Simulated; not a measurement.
# O4Zr2, a composed functional: a self-consistent calculation at fixed positions

Program: an electronic-structure code (development build), plane waves with its own PAW datasets. The cell matches entry 1525705 of the Crystallography Open Database, at 0.983 times its volume per atom.

## Input

Lengths are in Å, energies in eV and positions fractional. Keys for the starting density, mixing and convergence are left out.

```yaml
crystal:
  lattice:
    - [3.55760005, 0.0, 0.0]
    - [0.0, 3.55760005, 0.0]
    - [0.0, 0.0, 5.13272372]
  atoms:
    - { symbol: O, position: [0.0, 0.5, 0.0484] }
    - { symbol: O, position: [0.0, 0.5, 0.5484] }
    - { symbol: O, position: [0.5, 0.0, 0.4516] }
    - { symbol: O, position: [0.5, 0.0, 0.9516] }
    - { symbol: Zr, position: [0.0, 0.0, 0.0] }
    - { symbol: Zr, position: [0.5, 0.5, 0.5] }
kpoints:
  mp_grid: { grid: [5, 5, 4], shift: [0.0, 0.0, 0.0] }
magnetization:
  spin_polarized: false
scf:
  occupations: { method: fermi_dirac }
  lower_state_search: "off"
hamiltonian:
  pseudopotentials: { kind: paw }
  xc: { exchange: slater, correlation: lyp }
basis:
  ecutwfc: 420
```

## Result

- Free energy: -10256.5972 eV per cell, -1709.4329 eV per atom (its zero depends on the PAW datasets)
- Energy extrapolated to zero smearing: -10256.5972 eV per cell
- Valence electrons: 48
- k-points at the start of the run: 18
- Spin: not polarised

Electrons near each atom are the smooth valence density's integral over a sphere (radii in Å: O 0.95, Zr 1.40). The spheres may overlap, only waves up to 11 Å⁻¹ are summed, and the values aren't ionic charges.

| Atom | Electrons |
|---|---|
| O 1 | 6.00 |
| O 2 | 6.00 |
| O 3 | 6.00 |
| O 4 | 6.00 |
| Zr 5 | 12.18 |
| Zr 6 | 12.18 |

Long-wave Fourier components of the smooth valence density, as its integral over the cell times exp(-iG·r), in electrons:

| h k l | d, Å | Re | Im |
|---|---|---|---|
| 0 1 1 | 2.924 | 11.6 | 0.00 |
| 0 1 -1 | 2.924 | 11.6 | 0.00 |
| 1 0 1 | 2.924 | 11.6 | 0.00 |
| 1 0 -1 | 2.924 | 11.6 | 0.00 |
| 0 0 2 | 2.566 | 23.5 | 0.00 |
| 1 1 0 | 2.516 | -6.49 | 0.00 |
| 1 -1 0 | 2.516 | -6.49 | 0.00 |
| 0 1 2 | 2.081 | 0.00 | 7.43 |
| 0 1 -2 | 2.081 | 0.00 | -7.43 |
| 1 0 2 | 2.081 | 0.00 | -7.43 |
| 1 0 -2 | 2.081 | 0.00 | 7.43 |
| 1 1 2 | 1.796 | -3.42 | 0.00 |
| 1 1 -2 | 1.796 | -3.42 | 0.00 |
| 1 -1 2 | 1.796 | -3.42 | 0.00 |

This state isn't known to be the ground state.
